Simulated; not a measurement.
# Au7K4Ge2, PBE: a self-consistent calculation at fixed positions

Program: an electronic-structure code (development build), plane waves with its own PAW datasets. The cell is strained, with displaced atoms. It was generated, and needn't be a real material.

## Input

Lengths are in Å, energies in eV and positions fractional. Keys for the starting density, mixing and convergence are left out.

```yaml
crystal:
  lattice:
    - [6.474957, -0.041086, -0.201772]
    - [-3.27306, 5.91873, 0.106773]
    - [-0.269102, -3.922257, 9.137393]
  atoms:
    - { symbol: Au, position: [0.964429, 0.988703, 0.01021] }
    - { symbol: K, position: [0.222848, 0.39286, 0.560545] }
    - { symbol: K, position: [0.81482, 0.636172, 0.441437] }
    - { symbol: Au, position: [0.787004, 0.996921, 0.760139] }
    - { symbol: Au, position: [0.763654, 0.548693, 0.771281] }
    - { symbol: Au, position: [0.224856, 0.982507, 0.763222] }
    - { symbol: Au, position: [0.231779, 0.01481, 0.22828] }
    - { symbol: Au, position: [0.76387, 0.992402, 0.245662] }
    - { symbol: Au, position: [0.210564, 0.425386, 0.228842] }
    - { symbol: Ge, position: [0.460711, 0.920166, 0.364162] }
    - { symbol: Ge, position: [0.505302, 0.056372, 0.626676] }
    - { symbol: K, position: [0.29724, 0.600935, 0.9407] }
    - { symbol: K, position: [0.658303, 0.38273, 0.051237] }
kpoints:
  mp_grid: { grid: [4, 4, 2], shift: [0.0, 0.0, 0.0] }
magnetization:
  spin_polarized: false
scf:
  occupations: { method: fermi_dirac }
  lower_state_search: "off"
hamiltonian:
  pseudopotentials: { kind: paw }
  xc: pbe
basis:
  ecutwfc: 420
```

## Result

- Free energy: -106789.8256 eV per cell, -8214.6020 eV per atom (its zero depends on the PAW datasets)
- Energy extrapolated to zero smearing: -106789.7726 eV per cell
- Valence electrons: 197
- k-points at the start of the run: 20
- Spin: not polarised

Electrons near each atom are the smooth valence density's integral over a sphere (radii in Å: Au 1.40, K 1.40, Ge 1.40). The spheres may overlap, only waves up to 11 Å⁻¹ are summed, and the values aren't ionic charges.

| Atom | Electrons |
|---|---|
| Au 1 | 17.94 |
| K 2 | 7.84 |
| K 3 | 7.83 |
| Au 4 | 17.87 |
| Au 5 | 17.80 |
| Au 6 | 17.90 |
| Au 7 | 17.92 |
| Au 8 | 17.94 |
| Au 9 | 17.84 |
| Ge 10 | 13.32 |
| Ge 11 | 13.25 |
| K 12 | 7.83 |
| K 13 | 7.84 |

Long-wave Fourier components of the smooth valence density, as the integral over the cell of the density times exp(-iG·r), in electrons:

| h k l | d, Å | Re | Im |
|---|---|---|---|
| 0 0 1 | 9.128 | 10.4 | -1.10 |
| 0 1 -1 | 5.764 | 8.26 | 1.09 |
| 1 -1 0 | 5.643 | 13.3 | 0.93 |
| 1 0 0 | 5.466 | 4.66 | -0.04 |
| 0 1 0 | 5.420 | 51.9 | 2.09 |
| 1 0 -1 | 5.318 | 48.3 | 3.42 |
| 1 -1 1 | 5.159 | 51.8 | -0.59 |
| 0 0 2 | 4.564 | -56.5 | -2.11 |
| 1 -1 -1 | 4.506 | -3.52 | 2.10 |
| 0 1 -2 | 4.465 | -9.38 | 4.83 |
| 1 0 1 | 4.241 | 0.13 | 2.36 |
| 1 0 -2 | 4.040 | 8.64 | 2.29 |
| 0 1 1 | 4.016 | -5.13 | -3.74 |
| 1 -1 2 | 3.842 | 1.31 | -2.51 |

This state isn't known to be the ground state.
